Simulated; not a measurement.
# O2Y2S, a composed functional: a self-consistent calculation at fixed positions

Program: an electronic-structure code (development build), plane waves with its own PAW datasets. The cell is a known structure type with other elements put in, at an estimated volume. It was generated, and needn't be a real material.

## Input

Lengths are in Å, energies in eV and positions fractional. Keys for the starting density, mixing and convergence are left out.

```yaml
crystal:
  lattice:
    - [3.958181, 0.0, 0.0]
    - [-1.97909, 3.427888, 0.0]
    - [0.0, 0.0, 6.783358]
  atoms:
    - { symbol: O, position: [0.6667, 0.3333, 0.6287] }
    - { symbol: O, position: [0.3333, 0.6667, 0.3713] }
    - { symbol: "Y", position: [0.66667, 0.33333, 0.27929] }
    - { symbol: "Y", position: [0.33333, 0.66667, 0.72071] }
    - { symbol: S, position: [0.0, 0.0, 0.0] }
kpoints:
  mp_grid: { grid: [5, 5, 3], shift: [0.0, 0.0, 0.5] }
magnetization:
  spin_polarized: false
scf:
  occupations: { method: fermi_dirac, width: 0.0127 }
  lower_state_search: "off"
hamiltonian:
  pseudopotentials: { kind: paw }
  xc: { exchange: rpw86, correlation: lyp }
basis:
  ecutwfc: 420
```

## Result

- Free energy: -9849.0901 eV per cell, -1969.8180 eV per atom (its zero depends on the PAW datasets)
- Energy extrapolated to zero smearing: -9849.0901 eV per cell
- Valence electrons: 40
- k-points at the start of the run: 24
- Spin: not polarised

Electrons near each atom are the smooth valence density's integral over a sphere (radii in Å: O 0.95, Y 1.40, S 1.32). The spheres may overlap, only waves up to 11 Å⁻¹ are summed, and the values aren't ionic charges.

| Atom | Electrons |
|---|---|
| O 1 | 5.69 |
| O 2 | 5.69 |
| Y 3 | 8.78 |
| Y 4 | 8.78 |
| S 5 | 5.44 |

Long-wave Fourier components of the smooth valence density, as its integral over the cell times exp(-iG·r), in electrons:

| h k l | d, Å | Re | Im |
|---|---|---|---|
| 0 0 1 | 6.783 | -6.06 | 0.00 |
| 0 1 0 | 3.428 | -7.68 | 0.00 |
| 1 0 0 | 3.428 | -7.68 | 0.00 |
| 1 -1 0 | 3.428 | -7.69 | 0.00 |
| 0 0 2 | 3.392 | -8.23 | 0.00 |
| 0 1 1 | 3.059 | 3.83 | 0.00 |
| 0 1 -1 | 3.059 | 10.3 | 0.00 |
| 1 0 1 | 3.059 | 10.3 | 0.00 |
| 1 0 -1 | 3.059 | 3.83 | 0.00 |
| 1 -1 1 | 3.059 | 3.83 | 0.00 |
| 1 -1 -1 | 3.059 | 10.3 | 0.00 |
| 0 1 2 | 2.411 | 1.39 | 0.00 |
| 0 1 -2 | 2.411 | 9.69 | 0.00 |
| 1 0 2 | 2.411 | 9.69 | 0.00 |

This state isn't known to be the ground state.
